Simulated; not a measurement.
# BaTiO3, HSE06: a self-consistent calculation at fixed positions

Program: an electronic-structure code (development build), plane waves with its own PAW datasets. The cell matches entry 9014668 of the Crystallography Open Database, at 1.026 times its volume per atom.

## Input

Lengths are in Å, energies in eV and positions fractional. Keys for the starting density, mixing and convergence are left out.

```yaml
crystal:
  lattice:
    - [4.0330716, 0.0, 0.0]
    - [0.0, 4.0330716, 0.0]
    - [0.0, 0.0, 4.05667215]
  atoms:
    - { symbol: Ba, position: [0.0, 0.0, 0.0] }
    - { symbol: Ti, position: [0.5, 0.5, 0.5021], spin: 1.0 }
    - { symbol: O, position: [0.5, 0.5, 0.9847] }
    - { symbol: O, position: [0.5, 0.0, 0.513] }
    - { symbol: O, position: [0.0, 0.5, 0.513] }
kpoints:
  mp_grid: { grid: [3, 3, 3], shift: [0, 0, 0] }
magnetization:
  spin_polarized: true
scf:
  occupations: { method: cold, width: 0.0128 }
hamiltonian:
  pseudopotentials: { kind: paw }
  xc: hse06
basis:
  ecutwfc: 420
```

## Result

The hybrid ran on the mesh above. Its free energy and density were then corrected to a 5×5×5 mesh, by adding the change that a PBE run showed between the two meshes.

- Free energy: -10163.3458 eV per cell, -2032.6692 eV per atom (its zero depends on the PAW datasets)
- Valence electrons: 40
- k-points at the start of the run: 6
- Spin: collinear, with every site's spin moment under 0.01 μB

Electrons near each atom are the smooth valence density's integral over a sphere (radii in Å: Ba 1.40, Ti 1.40, O 0.95). The spheres may overlap, only waves up to 11 Å⁻¹ are summed, and the values aren't ionic charges.

| Atom | Electrons |
|---|---|
| Ba 1 | 7.41 |
| Ti 2 | 11.45 |
| O 3 | 5.73 |
| O 4 | 5.73 |
| O 5 | 5.73 |

Long-wave Fourier components of the smooth valence density, as its integral over the cell times exp(-iG·r), in electrons:

| h k l | d, Å | Re | Im |
|---|---|---|---|
| 0 0 1 | 4.057 | -8.47 | 1.49 |
| 0 1 0 | 4.033 | -8.48 | 0.00 |
| 1 0 0 | 4.033 | -8.48 | 0.00 |
| 0 1 1 | 2.860 | 5.52 | -0.53 |
| 0 1 -1 | 2.860 | 5.52 | 0.53 |
| 1 0 1 | 2.860 | 5.52 | -0.53 |
| 1 0 -1 | 2.860 | 5.52 | 0.53 |
| 1 1 0 | 2.852 | 5.47 | 0.00 |
| 1 -1 0 | 2.852 | 5.47 | 0.00 |
| 1 1 1 | 2.333 | 7.23 | -0.16 |
| 1 1 -1 | 2.333 | 7.23 | 0.16 |
| 1 -1 1 | 2.333 | 7.23 | -0.16 |
| 1 -1 -1 | 2.333 | 7.23 | 0.16 |
| 0 0 2 | 2.028 | 15.0 | -0.53 |

This state isn't known to be the ground state. A hybrid can settle in a wrong state on a partly filled d or f shell, so these values are doubtful.
